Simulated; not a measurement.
# RuHg2, r2SCAN with spin-orbit coupling: a self-consistent calculation at fixed positions

Program: an electronic-structure code (development build), plane waves with its own PAW datasets. The cell is a known structure type with other elements put in, then strained and with its atoms displaced. It was generated, and needn't be a real material.

## Input

Lengths are in Å, energies in eV and positions fractional. Keys for the starting density, mixing and convergence are left out.

```yaml
crystal:
  lattice:
    - [4.39901, 0.044446, 0.093829]
    - [0.044446, 4.527977, -0.083566]
    - [0.061811, -0.05505, 2.996565]
  atoms:
    - { symbol: Ru, position: [0.994222, 0.010166, 0.996633], spin: 2, spin_axis: [0.02062, -0.01836, 0.99962] }
    - { symbol: Hg, position: [6.4e-05, 0.514695, 0.463997] }
    - { symbol: Hg, position: [0.504075, 0.023501, 0.486] }
kpoints:
  mp_grid: { grid: [4, 4, 6], shift: [0.5, 0.5, 0.0] }
magnetization:
  noncollinear: true
  spin_orbit: true
scf:
  occupations: { method: fermi_dirac }
hamiltonian:
  pseudopotentials: { kind: paw_fr }
  xc: r2scan
basis:
  ecutwfc: 500
```

## Result

- Free energy: -33489.0492 eV per cell, -11163.0164 eV per atom (its zero depends on the PAW datasets)
- Energy extrapolated to zero smearing: -33489.0326 eV per cell
- Valence electrons: 56
- k-points at the start of the run: 96
- Spin: spinor wavefunctions, with every site's spin moment under 0.01 μB

Electrons near each atom are the smooth valence density's integral over a sphere (radii in Å: Ru 1.40, Hg 1.40). The spheres may overlap, only waves up to 11 Å⁻¹ are summed, and the values aren't ionic charges.

| Atom | Electrons |
|---|---|
| Ru 1 | 15.25 |
| Hg 2 | 18.77 |
| Hg 3 | 18.83 |

Long-wave Fourier components of the smooth valence density, as its integral over the cell times exp(-iG·r), in electrons:

| h k l | d, Å | Re | Im |
|---|---|---|---|
| 0 1 0 | 4.525 | 12.6 | -1.69 |
| 1 0 0 | 4.395 | 12.5 | 0.85 |
| 1 1 0 | 3.187 | -15.8 | 3.20 |
| 1 -1 0 | 3.120 | -15.7 | -1.75 |
| 0 0 1 | 2.993 | -14.9 | -3.69 |
| 0 1 -1 | 2.541 | 7.83 | -1.53 |
| 1 0 1 | 2.524 | 8.26 | -1.26 |
| 0 1 1 | 2.454 | 7.66 | 1.63 |
| 1 0 -1 | 2.426 | 7.81 | 1.26 |
| 0 2 0 | 2.263 | 24.9 | -5.29 |
| 1 -1 1 | 2.223 | 24.2 | 5.54 |
| 2 0 0 | 2.198 | 24.5 | 0.02 |
| 1 1 1 | 2.186 | 24.2 | 0.38 |
| 1 1 -1 | 2.177 | 23.4 | -5.35 |

This state isn't known to be the ground state.
